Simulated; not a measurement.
# CaAg4Ge2, PBE: a self-consistent calculation at fixed positions

Program: an electronic-structure code (development build), plane waves with its own PAW datasets. The cell is a known structure type with other elements put in, then strained and with its atoms displaced. It was generated, and needn't be a real material.

## Input

Lengths are in Å, energies in eV and positions fractional. Keys for the starting density, mixing and convergence are left out.

```yaml
crystal:
  lattice:
    - [2.082048, 3.788278, 0.11854]
    - [-2.179486, 3.844534, 0.014434]
    - [0.213846, -2.410521, 7.648833]
  atoms:
    - { symbol: Ca, position: [0.990865, 0.977304, 0.001792] }
    - { symbol: Ag, position: [0.158149, 0.143488, 0.438296] }
    - { symbol: Ag, position: [0.869467, 0.845431, 0.564515] }
    - { symbol: Ag, position: [0.440645, 0.437872, 0.298096] }
    - { symbol: Ag, position: [0.572257, 0.570972, 0.696407] }
    - { symbol: Ge, position: [0.262569, 0.249046, 0.767774] }
    - { symbol: Ge, position: [0.736929, 0.762619, 0.232286] }
kpoints:
  mp_grid: { grid: [5, 5, 3], shift: [0.5, 0.5, 0.5] }
magnetization:
  spin_polarized: false
scf:
  occupations: { method: fermi_dirac }
  lower_state_search: "off"
hamiltonian:
  pseudopotentials: { kind: paw }
  xc: pbe
basis:
  ecutwfc: 420
```

## Result

- Free energy: -40769.1301 eV per cell, -5824.1614 eV per atom (its zero depends on the PAW datasets)
- Energy extrapolated to zero smearing: -40769.0843 eV per cell
- Valence electrons: 114
- k-points at the start of the run: 38
- Spin: not polarised

Electrons near each atom are the smooth valence density's integral over a sphere (radii in Å: Ca 1.40, Ag 1.40, Ge 1.40). The spheres may overlap, only waves up to 11 Å⁻¹ are summed, and the values aren't ionic charges.

| Atom | Electrons |
|---|---|
| Ca 1 | 8.48 |
| Ag 2 | 18.34 |
| Ag 3 | 18.32 |
| Ag 4 | 18.34 |
| Ag 5 | 18.34 |
| Ge 6 | 13.11 |
| Ge 7 | 13.12 |

Long-wave Fourier components of the smooth valence density, as its integral over the cell times exp(-iG·r), in electrons:

| h k l | d, Å | Re | Im |
|---|---|---|---|
| 0 0 1 | 7.683 | -32.0 | 0.00 |
| 0 0 2 | 3.841 | -17.5 | -1.32 |
| 1 1 -1 | 3.741 | -3.57 | 2.94 |
| 0 1 0 | 3.697 | -1.85 | 2.23 |
| 1 0 0 | 3.663 | -3.84 | -0.08 |
| 1 1 0 | 3.660 | -3.59 | 1.15 |
| 0 1 -1 | 3.602 | -2.33 | 0.61 |
| 1 0 -1 | 3.442 | -3.47 | -0.10 |
| 1 0 1 | 3.185 | 0.18 | 2.55 |
| 1 1 -2 | 3.129 | -0.26 | 1.65 |
| 0 1 1 | 3.114 | 0.58 | -0.53 |
| 1 1 1 | 2.991 | 11.8 | 0.72 |
| 0 1 -2 | 2.951 | 8.66 | 0.13 |
| 1 0 -2 | 2.794 | 11.3 | -0.26 |

This state isn't known to be the ground state.
